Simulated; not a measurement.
# F6NaMnCs2, PBE +U: a self-consistent calculation at fixed positions

Program: an electronic-structure code (development build), plane waves with its own PAW datasets. The cell is strained, with displaced atoms. It was generated, and needn't be a real material.

## Input

Lengths are in Å, energies in eV and positions fractional. Keys for the starting density, mixing and convergence are left out.

```yaml
crystal:
  lattice:
    - [-0.071366, 4.423111, 4.347105]
    - [4.251035, 0.036353, 4.239386]
    - [4.294583, 4.358939, -0.007195]
  atoms:
    - { symbol: F, position: [0.770924, 0.210567, 0.209455] }
    - { symbol: F, position: [0.215702, 0.795485, 0.210884] }
    - { symbol: F, position: [0.203721, 0.792343, 0.788058] }
    - { symbol: F, position: [0.777433, 0.218775, 0.775647] }
    - { symbol: F, position: [0.204102, 0.22901, 0.758481] }
    - { symbol: F, position: [0.764539, 0.798358, 0.225818] }
    - { symbol: Na, position: [0.518841, 0.494037, 0.474044] }
    - { symbol: Mn, position: [0.003524, 0.014177, 0.022565] }
    - { symbol: Cs, position: [0.247453, 0.266815, 0.273677] }
    - { symbol: Cs, position: [0.75926, 0.732835, 0.76835] }
kpoints:
  mp_grid: { grid: [4, 4, 4], shift: [0.0, 0.5, 0.5] }
magnetization:
  spin_polarized: true
scf:
  occupations: { method: fermi_dirac }
hamiltonian:
  pseudopotentials: { kind: paw }
  xc: pbe
  hubbard:
    projectors: all-electron-ortho-atomic
    sites: [{ species: Mn, l: d, u: 7.74, j: 0.87 }]
basis:
  ecutwfc: 420
```

## Result

- Free energy: -21582.8487 eV per cell, -2158.2849 eV per atom (its zero depends on the PAW datasets)
- Energy extrapolated to zero smearing: -21582.8487 eV per cell
- Valence electrons: 84
- k-points at the start of the run: 32
- Spin: collinear
- Total spin moment of the cell: about 4.0 μB

Electrons near each atom are the smooth valence density's integral over a sphere (radii in Å: F 0.96, Na 1.40, Mn 1.40, Cs 1.40). The spheres may overlap, only waves up to 11 Å⁻¹ are summed, and the values aren't ionic charges. The spin moments are the program's own, from other spheres that don't overlap.

| Atom | Electrons | Spin moment, μB |
|---|---|---|
| F 1 | 6.84 | 0.02 |
| F 2 | 6.81 | 0.06 |
| F 3 | 6.71 | -0.01 |
| F 4 | 6.72 | 0.02 |
| F 5 | 6.79 | 0.05 |
| F 6 | 6.74 | 0.03 |
| Na 7 | 8.24 | 0.00 |
| Mn 8 | 16.20 | 3.02 |
| Cs 9 | 6.74 | 0.00 |
| Cs 10 | 6.73 | 0.00 |

Eigenvalues of the Hubbard occupation matrices (spin up; spin down):

- Mn 8 3d: 0.31 0.99 0.99 1.00 1.00; 0.06 0.07 0.07 0.14 0.23

Long-wave Fourier components of the smooth valence density, as its integral over the cell times exp(-iG·r), in electrons:

| h k l | d, Å | Re | Im |
|---|---|---|---|
| 1 0 0 | 5.089 | 13.0 | 1.17 |
| 0 0 1 | 4.990 | 11.7 | -2.67 |
| 1 1 1 | 4.977 | 15.1 | -3.12 |
| 0 1 0 | 4.922 | 12.7 | -1.77 |
| 1 0 1 | 4.372 | 22.5 | 2.18 |
| 0 1 1 | 4.307 | 23.1 | -0.40 |
| 1 1 0 | 4.295 | 22.7 | -1.27 |
| 2 1 1 | 3.100 | 13.6 | -4.41 |
| 1 0 -1 | 3.083 | 13.4 | -1.43 |
| 1 -1 0 | 3.078 | 14.1 | 0.00 |
| 1 1 2 | 3.059 | 12.8 | -4.30 |
| 0 1 -1 | 3.029 | 13.4 | 2.62 |
| 1 2 1 | 3.002 | 14.0 | -4.19 |
| 2 0 1 | 2.656 | 1.46 | -0.73 |

This state isn't known to be the ground state.
